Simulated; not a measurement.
# Br6La6Si2C2, a composed functional: a self-consistent calculation at fixed positions

Program: an electronic-structure code (development build), plane waves with its own PAW datasets. The cell is a known structure type with other elements put in, at an estimated volume. It was generated, and needn't be a real material.

## Input

Lengths are in Å, energies in eV and positions fractional. Keys for the starting density, mixing and convergence are left out.

```yaml
crystal:
  lattice:
    - [8.524914, 0.0, 0.0]
    - [0.0, 4.034267, 0.0]
    - [-2.209723, 0.0, 11.561848]
  atoms:
    - { symbol: Br, position: [0.6459, 0.75, 0.59389] }
    - { symbol: Br, position: [0.3541, 0.25, 0.40611] }
    - { symbol: La, position: [0.28168, 0.75, 0.59927] }
    - { symbol: La, position: [0.71832, 0.25, 0.40073] }
    - { symbol: Br, position: [0.0917, 0.25, 0.12468] }
    - { symbol: Br, position: [0.9083, 0.75, 0.87532] }
    - { symbol: La, position: [0.61087, 0.25, 0.80914] }
    - { symbol: La, position: [0.38913, 0.75, 0.19086] }
    - { symbol: Br, position: [0.0235, 0.25, 0.63356] }
    - { symbol: Br, position: [0.9765, 0.75, 0.36644] }
    - { symbol: La, position: [0.2036, 0.25, 0.88607] }
    - { symbol: La, position: [0.7964, 0.75, 0.11393] }
    - { symbol: Si, position: [0.5286, 0.25, 0.0399] }
    - { symbol: Si, position: [0.4714, 0.75, 0.9601] }
    - { symbol: C, position: [0.3931, 0.75, 0.8168] }
    - { symbol: C, position: [0.6069, 0.25, 0.1832] }
kpoints:
  mp_grid: { grid: [2, 5, 2], shift: [0.0, 0.5, 0.0] }
magnetization:
  spin_polarized: false
scf:
  occupations: { method: fermi_dirac, width: 0.0202 }
  lower_state_search: "off"
hamiltonian:
  pseudopotentials: { kind: paw }
  xc: { exchange: { rpw86: 0.37, pbe: 0.63 }, correlation: pbe }
basis:
  ecutwfc: 420
```

## Result

- Free energy: -56206.7833 eV per cell, -3512.9240 eV per atom (its zero depends on the PAW datasets)
- Energy extrapolated to zero smearing: -56206.7792 eV per cell
- Valence electrons: 124
- k-points at the start of the run: 12
- Spin: not polarised

Electrons near each atom are the smooth valence density's integral over a sphere (radii in Å: Br 1.40, La 1.40, Si 1.40, C 1.06). The spheres may overlap, only waves up to 11 Å⁻¹ are summed, and the values aren't ionic charges.

| Atom | Electrons |
|---|---|
| Br 1 | 6.15 |
| Br 2 | 6.15 |
| La 3 | 8.21 |
| La 4 | 8.21 |
| Br 5 | 6.15 |
| Br 6 | 6.15 |
| La 7 | 8.27 |
| La 8 | 8.27 |
| Br 9 | 6.15 |
| Br 10 | 6.15 |
| La 11 | 8.25 |
| La 12 | 8.25 |
| Si 13 | 4.49 |
| Si 14 | 4.49 |
| C 15 | 3.88 |
| C 16 | 3.88 |

Long-wave Fourier components of the smooth valence density, as its integral over the cell times exp(-iG·r), in electrons:

| h k l | d, Å | Re | Im |
|---|---|---|---|
| 0 0 1 | 11.562 | 6.19 | 0.00 |
| 1 0 0 | 8.373 | -10.5 | 0.00 |
| 1 0 -1 | 7.482 | -8.67 | 0.00 |
| 1 0 1 | 6.247 | 4.92 | 0.00 |
| 0 0 2 | 5.781 | -1.25 | 0.00 |
| 1 0 -2 | 5.239 | 5.80 | 0.00 |
| 1 0 2 | 4.388 | 1.88 | 0.00 |
| 2 0 -1 | 4.197 | -2.31 | 0.00 |
| 2 0 0 | 4.187 | -4.36 | 0.00 |
| 0 0 3 | 3.854 | -13.3 | 0.00 |
| 0 1 1 | 3.809 | 0.66 | 0.00 |
| 0 1 -1 | 3.809 | -0.66 | 0.00 |
| 1 0 -3 | 3.781 | -4.97 | 0.00 |
| 2 0 -2 | 3.741 | -1.48 | 0.00 |

This state isn't known to be the ground state.
